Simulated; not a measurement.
# GdBi2O4I, PBE: a self-consistent calculation at fixed positions

Program: an electronic-structure code (development build), plane waves with its own PAW datasets. The cell is strained, with displaced atoms. It was generated, and needn't be a real material.

## Input

Lengths are in Å, energies in eV and positions fractional. Keys for the starting density, mixing and convergence are left out.

```yaml
crystal:
  lattice:
    - [3.967313, 0.00239, -0.000865]
    - [0.00239, 3.964309, 0.00242]
    - [-0.002111, 0.005904, 9.682079]
  atoms:
    - { symbol: Gd, position: [0.005674, 0.98339, 0.00386] }
    - { symbol: Bi, position: [0.49553, 0.500012, 0.740912] }
    - { symbol: Bi, position: [0.502894, 0.512971, 0.257176] }
    - { symbol: O, position: [0.48919, 0.994916, 0.855985] }
    - { symbol: O, position: [0.99046, 0.509687, 0.852055] }
    - { symbol: O, position: [0.501891, 0.998676, 0.145601] }
    - { symbol: O, position: [0.994061, 0.496483, 0.144844] }
    - { symbol: I, position: [0.00034, 0.99498, 0.502241] }
kpoints:
  mp_grid: { grid: [5, 5, 2], shift: [0.0, 0.5, 0.0] }
magnetization:
  spin_polarized: false
scf:
  occupations: { method: fermi_dirac }
  lower_state_search: "off"
hamiltonian:
  pseudopotentials: { kind: paw }
  xc: pbe
basis:
  ecutwfc: 420
```

## Result

- Free energy: -43905.4058 eV per cell, -5488.1757 eV per atom (its zero depends on the PAW datasets)
- Energy extrapolated to zero smearing: -43905.0477 eV per cell
- Valence electrons: 89
- k-points at the start of the run: 26
- Spin: not polarised

Electrons near each atom are the smooth valence density's integral over a sphere (radii in Å: Gd 1.40, Bi 1.40, O 0.95, I 1.40). The spheres may overlap, only waves up to 11 Å⁻¹ are summed, and the values aren't ionic charges.

| Atom | Electrons |
|---|---|
| Gd 1 | 15.82 |
| Bi 2 | 12.68 |
| Bi 3 | 12.69 |
| O 4 | 5.65 |
| O 5 | 5.65 |
| O 6 | 5.67 |
| O 7 | 5.67 |
| I 8 | 15.11 |

Long-wave Fourier components of the smooth valence density, as its integral over the cell times exp(-iG·r), in electrons:

| h k l | d, Å | Re | Im |
|---|---|---|---|
| 0 0 1 | 9.682 | 13.7 | -0.14 |
| 0 0 2 | 4.841 | -0.10 | -1.35 |
| 1 0 0 | 3.967 | 5.41 | -0.37 |
| 0 1 0 | 3.964 | 5.38 | 2.93 |
| 1 0 -1 | 3.672 | 0.75 | -0.24 |
| 1 0 1 | 3.671 | 2.03 | -0.30 |
| 0 1 1 | 3.670 | 1.85 | 0.86 |
| 0 1 -1 | 3.667 | 1.15 | 1.35 |
| 0 0 3 | 3.227 | -14.4 | -0.44 |
| 1 0 -2 | 3.069 | 36.6 | 0.31 |
| 0 1 2 | 3.069 | 36.6 | 0.17 |
| 1 0 2 | 3.068 | 37.0 | -1.05 |
| 0 1 -2 | 3.065 | 37.5 | 1.24 |
| 1 1 0 | 2.806 | 16.6 | -0.22 |

This state isn't known to be the ground state.
